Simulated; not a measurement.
# Sb2TeSe2, PBE: a self-consistent calculation at fixed positions

Program: an electronic-structure code (development build), plane waves with its own PAW datasets. The cell is disordered. It was generated, and needn't be a real material.

## Input

Lengths are in Å, energies in eV and positions fractional. Keys for the starting density, mixing and convergence are left out.

```yaml
crystal:
  lattice:
    - [4.763094, 1.225919, -0.672063]
    - [0.435615, 6.011392, 0.248511]
    - [-0.066818, 0.600558, 5.923174]
  atoms:
    - { symbol: Sb, position: [0.192322, 0.104373, 0.873826] }
    - { symbol: Sb, position: [0.540162, 0.49922, 0.915155] }
    - { symbol: Te, position: [0.063747, 0.899378, 0.390035] }
    - { symbol: Se, position: [0.714641, 0.565241, 0.428363] }
    - { symbol: Se, position: [0.3121, 0.304108, 0.348996] }
kpoints:
  mp_grid: { grid: [4, 3, 3], shift: [0.0, 0.0, 0.5] }
magnetization:
  spin_polarized: false
scf:
  occupations: { method: fermi_dirac }
  lower_state_search: "off"
hamiltonian:
  pseudopotentials: { kind: paw }
  xc: pbe
basis:
  ecutwfc: 420
```

## Result

- Free energy: -30885.2409 eV per cell, -6177.0482 eV per atom (its zero depends on the PAW datasets)
- Energy extrapolated to zero smearing: -30885.1722 eV per cell
- Valence electrons: 78
- k-points at the start of the run: 19
- Spin: not polarised

Electrons near each atom are the smooth valence density's integral over a sphere (radii in Å: Sb 1.40, Te 1.40, Se 1.40). The spheres may overlap, only waves up to 11 Å⁻¹ are summed, and the values aren't ionic charges.

| Atom | Electrons |
|---|---|
| Sb 1 | 12.77 |
| Sb 2 | 12.78 |
| Te 3 | 13.87 |
| Se 4 | 14.69 |
| Se 5 | 14.71 |

Long-wave Fourier components of the smooth valence density, as the integral over the cell of the density times exp(-iG·r), in electrons:

| h k l | d, Å | Re | Im |
|---|---|---|---|
| 0 0 1 | 5.804 | -11.8 | -11.0 |
| 0 1 0 | 5.633 | -9.41 | -7.47 |
| 1 0 0 | 4.647 | -3.71 | -12.1 |
| 0 1 1 | 4.487 | 4.14 | -4.77 |
| 1 1 0 | 4.368 | 7.17 | -14.8 |
| 1 0 -1 | 3.982 | -7.85 | -1.39 |
| 0 1 -1 | 3.708 | 1.07 | -10.2 |
| 1 1 -1 | 3.520 | -5.40 | -9.21 |
| 1 1 1 | 3.461 | 16.2 | -0.22 |
| 1 0 1 | 3.354 | -9.10 | -8.69 |
| 1 -1 0 | 3.112 | 38.8 | -24.7 |
| 1 -1 -1 | 3.037 | 1.76 | 14.3 |
| 0 0 2 | 2.902 | 8.88 | 43.2 |
| 1 2 0 | 2.868 | 6.02 | 17.7 |

This state isn't known to be the ground state.
